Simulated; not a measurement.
# Pt3BNd, PBE with spin-orbit coupling: a self-consistent calculation at fixed positions

Program: an electronic-structure code (development build), plane waves with its own PAW datasets. The cell matches entry 1511262 of the Crystallography Open Database, at 0.973 times its volume per atom.

## Input

Lengths are in Å, energies in eV and positions fractional. Keys for the starting density, mixing and convergence are left out.

```yaml
crystal:
  lattice:
    - [3.95278, 0.0, 0.0]
    - [0.0, 3.95278, 0.0]
    - [0.0, 0.0, 5.001669]
  atoms:
    - { symbol: Pt, position: [0.5, 0.5, 0.1059] }
    - { symbol: B, position: [0.5, 0.5, 0.662] }
    - { symbol: Pt, position: [0.0, 0.5, 0.5] }
    - { symbol: Pt, position: [0.5, 0.0, 0.5] }
    - { symbol: Nd, position: [0.0, 0.0, 0.0], spin: 3, spin_axis: [0.0, 0.0, 1.0] }
kpoints:
  mp_grid: { grid: [5, 5, 4], shift: [0.5, 0.5, 0.0] }
magnetization:
  noncollinear: true
  spin_orbit: true
scf:
  occupations: { method: fermi_dirac }
hamiltonian:
  pseudopotentials: { kind: paw_fr }
  xc: pbe
basis:
  ecutwfc: 420
```

## Result

- Free energy: -45170.8139 eV per cell, -9034.1628 eV per atom (its zero depends on the PAW datasets)
- Energy extrapolated to zero smearing: -45170.7401 eV per cell
- Valence electrons: 71
- k-points at the start of the run: 19
- Spin: spinor wavefunctions
- Total spin moment of the cell: about (0.0, 0.0, 3.0) μB

Electrons near each atom are the smooth valence density's integral over a sphere (radii in Å: Pt 1.40, B 1.15, Nd 1.40). The spheres may overlap, only waves up to 11 Å⁻¹ are summed, and the values aren't ionic charges. The spin moments are the program's own, under a smooth weight round each atom that overlaps its neighbours', so an atom can show some of a neighbour's spin and they needn't add up to the total.

| Atom | Electrons | Spin moment (x, y, z), μB |
|---|---|---|
| Pt 1 | 17.25 | 0.00, 0.00, -0.03 |
| B 2 | 3.22 | 0.00, 0.00, -0.01 |
| Pt 3 | 17.26 | 0.00, 0.00, -0.01 |
| Pt 4 | 17.26 | 0.00, 0.00, -0.01 |
| Nd 5 | 11.69 | 0.00, 0.00, 2.79 |

Long-wave Fourier components of the smooth valence density, as its integral over the cell times exp(-iG·r), in electrons:

| h k l | d, Å | Re | Im |
|---|---|---|---|
| 0 0 1 | 5.002 | -8.81 | -7.22 |
| 0 1 0 | 3.953 | -6.43 | 0.00 |
| 1 0 0 | 3.953 | -6.43 | 0.00 |
| 0 1 1 | 3.101 | -1.31 | 5.63 |
| 0 1 -1 | 3.101 | -1.31 | -5.63 |
| 1 0 1 | 3.101 | -1.31 | 5.63 |
| 1 0 -1 | 3.101 | -1.31 | -5.63 |
| 1 1 0 | 2.795 | -2.92 | 0.00 |
| 1 -1 0 | 2.795 | -2.92 | 0.00 |
| 0 0 2 | 2.501 | 24.5 | -9.57 |
| 1 1 1 | 2.440 | 28.3 | -4.54 |
| 1 1 -1 | 2.440 | 28.3 | 4.54 |
| 1 -1 1 | 2.440 | 28.3 | -4.54 |
| 1 -1 -1 | 2.440 | 28.3 | 4.54 |

A later search on this cell and these settings reached a state 7.5 meV per atom lower, so the state above isn't the ground state. An open f shell has many self-consistent states, and a run often ends in a higher one.
